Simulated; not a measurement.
# Te2SrSn2, a composed functional: a self-consistent calculation at fixed positions

Program: an electronic-structure code (development build), plane waves with its own PAW datasets. The cell is a known structure type with other elements put in, then strained and with its atoms displaced. It was generated, and needn't be a real material.

## Input

Lengths are in Å, energies in eV and positions fractional. Keys for the starting density, mixing and convergence are left out.

```yaml
crystal:
  lattice:
    - [-0.021327, 5.122934, 0.057984]
    - [5.257789, -0.021327, 0.017064]
    - [2.598434, 2.483532, -5.929435]
  atoms:
    - { symbol: Te, position: [0.778213, 0.305468, 0.492641] }
    - { symbol: Te, position: [0.199874, 0.748332, 0.519652] }
    - { symbol: Sr, position: [0.990306, 0.013313, 0.983773] }
    - { symbol: Sn, position: [0.374585, 0.362938, 0.295756] }
    - { symbol: Sn, position: [0.609616, 0.672661, 0.745638] }
kpoints:
  mp_grid: { grid: [4, 4, 3], shift: [0.0, 0.0, 0.0] }
magnetization:
  spin_polarized: false
scf:
  occupations: { method: cold, width: 0.286 }
  lower_state_search: "off"
hamiltonian:
  pseudopotentials: { kind: paw }
  xc: { exchange: { rpbe: 0.2, pbe: 0.8 }, correlation: pbesol }
basis:
  ecutwfc: 420
```

## Result

- Free energy: -29607.4245 eV per cell, -5921.4849 eV per atom (its zero depends on the PAW datasets)
- Energy extrapolated to zero smearing: -29607.4234 eV per cell
- Valence electrons: 70
- k-points at the start of the run: 26
- Spin: not polarised

Electrons near each atom are the smooth valence density's integral over a sphere (radii in Å: Te 1.40, Sr 1.40, Sn 1.40). The spheres may overlap, only waves up to 11 Å⁻¹ are summed, and the values aren't ionic charges.

| Atom | Electrons |
|---|---|
| Te 1 | 14.22 |
| Te 2 | 14.21 |
| Sr 3 | 7.92 |
| Sn 4 | 12.28 |
| Sn 5 | 12.23 |

Long-wave Fourier components of the smooth valence density, as its integral over the cell times exp(-iG·r), in electrons:

| h k l | d, Å | Re | Im |
|---|---|---|---|
| 0 0 1 | 5.966 | -23.4 | 2.34 |
| 0 1 0 | 4.823 | -9.97 | 1.58 |
| 0 1 1 | 4.799 | -6.39 | 3.49 |
| 1 0 0 | 4.746 | -3.28 | 0.04 |
| 1 0 1 | 4.668 | -9.32 | 1.93 |
| 1 -1 0 | 3.684 | 2.45 | -1.40 |
| 1 1 1 | 3.654 | 3.68 | -0.30 |
| 0 1 -1 | 3.182 | 25.3 | -1.31 |
| 1 0 -1 | 3.176 | 11.5 | 1.50 |
| 0 1 2 | 3.162 | 17.1 | -4.24 |
| 1 -1 -1 | 3.151 | 24.8 | 5.89 |
| 1 1 0 | 3.145 | 20.2 | -1.75 |
| 1 -1 1 | 3.119 | 17.2 | 4.80 |
| 1 0 2 | 3.107 | 20.9 | -1.92 |

This state isn't known to be the ground state.
